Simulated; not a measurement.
# OBrH, PBE: a self-consistent calculation at fixed positions

Program: an electronic-structure code (development build), plane waves with its own PAW datasets. The system is an isolated atom, molecule or cluster in a periodic box.

## Input

Lengths are in Å, energies in eV and positions fractional. Keys for the starting density, mixing and convergence are left out.

```yaml
crystal:
  lattice:
    - [10.607047, 0.0, 0.0]
    - [0.0, 10.904947, 0.0]
    - [0.0, 0.0, 12.065605]
  atoms:
    - { symbol: O, position: [0.531266985, 0.455928233, 0.483991131] }
    - { symbol: Br, position: [0.468733015, 0.544071767, 0.587930048] }
    - { symbol: H, position: [0.530528108, 0.508059984, 0.412069952] }
kpoints:
  mp_grid: { grid: [1, 1, 1], shift: [0.0, 0.0, 0.0] }
magnetization:
  spin_polarized: false
scf:
  occupations: { method: gaussian, width: 0.0794 }
  lower_state_search: "off"
hamiltonian:
  pseudopotentials: { kind: paw }
  xc: pbe
basis:
  ecutwfc: 420
```

## Result

- Free energy: -3364.3898 eV per cell, -1121.4633 eV per atom (its zero depends on the PAW datasets)
- Energy extrapolated to zero smearing: -3364.3898 eV per cell
- Valence electrons: 14
- k-points at the start of the run: 1
- Spin: not polarised

Electrons near each atom are the smooth valence density's integral over a sphere (radii in Å: O 0.95, Br 1.40, H 0.66). The spheres may overlap, only waves up to 11 Å⁻¹ are summed, and the values aren't ionic charges.

| Atom | Electrons |
|---|---|
| O 1 | 5.82 |
| Br 2 | 6.52 |
| H 3 | 0.89 |

Long-wave Fourier components of the smooth valence density, as its integral over the cell times exp(-iG·r), in electrons:

| h k l | d, Å | Re | Im |
|---|---|---|---|
| 0 0 1 | 12.066 | -12.3 | 2.49 |
| 0 1 0 | 10.905 | -12.8 | 0.13 |
| 1 0 0 | 10.607 | -13.0 | 0.06 |
| 0 1 1 | 8.090 | 10.3 | -2.04 |
| 0 1 -1 | 8.090 | 12.3 | 2.34 |
| 1 0 1 | 7.966 | 12.3 | -2.45 |
| 1 0 -1 | 7.966 | 10.7 | 1.98 |
| 1 1 0 | 7.604 | 12.5 | -0.16 |
| 1 -1 0 | 7.604 | 11.3 | -0.06 |
| 1 1 1 | 6.433 | -10.9 | 2.11 |
| 1 1 -1 | 6.433 | -11.3 | -1.98 |
| 1 -1 1 | 6.433 | -11.6 | 2.32 |
| 1 -1 -1 | 6.433 | -8.31 | -1.38 |
| 0 0 2 | 6.033 | 8.47 | -3.25 |

This state isn't known to be the ground state.
